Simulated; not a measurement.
# VO3La, PBEsol +U: a self-consistent calculation at fixed positions

Program: an electronic-structure code (development build), plane waves with its own PAW datasets. The cell is a known structure type with other elements put in, at an estimated volume. It was generated, and needn't be a real material.

## Input

Lengths are in Å, energies in eV and positions fractional. Keys for the starting density, mixing and convergence are left out.

```yaml
crystal:
  lattice:
    - [4.09296609, 0.0, 0.0]
    - [0.0, 4.09296609, 0.0]
    - [0.0, 0.0, 4.09296609]
  atoms:
    - { symbol: V, position: [0.0, 0.0, 0.0], spin: 2.0 }
    - { symbol: O, position: [0.5, 0.0, 0.0] }
    - { symbol: O, position: [0.0, 0.5, 0.0] }
    - { symbol: O, position: [0.0, 0.0, 0.5] }
    - { symbol: La, position: [0.5, 0.5, 0.5] }
kpoints:
  mp_grid: { grid: [5, 5, 5], shift: [0.0, 0.0, 0.0] }
magnetization:
  spin_polarized: true
scf:
  occupations: { method: gaussian, width: 0.0258 }
hamiltonian:
  pseudopotentials: { kind: paw }
  xc: pbesol
  hubbard:
    projectors: all-electron-ortho-atomic
    sites: [{ species: V, l: d, u_eff: 2.67 }]
basis:
  ecutwfc: 420
```

## Result

- Free energy: -10733.3072 eV per cell, -2146.6614 eV per atom (its zero depends on the PAW datasets)
- Energy extrapolated to zero smearing: -10733.3071 eV per cell
- Valence electrons: 42
- k-points at the start of the run: 63 (the crystal's symmetry wasn't imposed)
- Spin: collinear
- Total spin moment of the cell: about 2.0 μB

Electrons near each atom are the smooth valence density's integral over a sphere (radii in Å: V 1.40, O 0.95, La 1.40). The spheres may overlap, only waves up to 11 Å⁻¹ are summed, and the values aren't ionic charges. The spin moments are the program's own, from other spheres that don't overlap.

| Atom | Electrons | Spin moment, μB |
|---|---|---|
| V 1 | 12.59 | 1.53 |
| O 2 | 5.63 | 0.00 |
| O 3 | 5.63 | 0.00 |
| O 4 | 5.63 | 0.00 |
| La 5 | 7.99 | 0.03 |

Eigenvalues of the Hubbard occupation matrices (spin up; spin down):

- V 1 3d: 0.15 0.25 0.25 0.97 0.97; 0.08 0.08 0.10 0.21 0.21

Long-wave Fourier components of the smooth valence density, as the integral over the cell of the density times exp(-iG·r), in electrons:

| h k l | d, Å | Re | Im |
|---|---|---|---|
| 0 0 1 | 4.093 | 9.08 | 0.00 |
| 0 1 0 | 4.093 | 9.08 | 0.00 |
| 1 0 0 | 4.093 | 9.08 | 0.00 |
| 0 1 1 | 2.894 | 7.40 | 0.00 |
| 0 1 -1 | 2.894 | 7.29 | 0.00 |
| 1 0 1 | 2.894 | 7.40 | 0.00 |
| 1 0 -1 | 2.894 | 7.29 | 0.00 |
| 1 1 0 | 2.894 | 7.40 | 0.00 |
| 1 -1 0 | 2.894 | 7.29 | 0.00 |
| 1 1 1 | 2.363 | -6.64 | 0.00 |
| 1 1 -1 | 2.363 | -6.72 | 0.00 |
| 1 -1 1 | 2.363 | -6.72 | 0.00 |
| 1 -1 -1 | 2.363 | -6.72 | 0.00 |
| 0 0 2 | 2.046 | 16.7 | 0.00 |

This state isn't known to be the ground state.
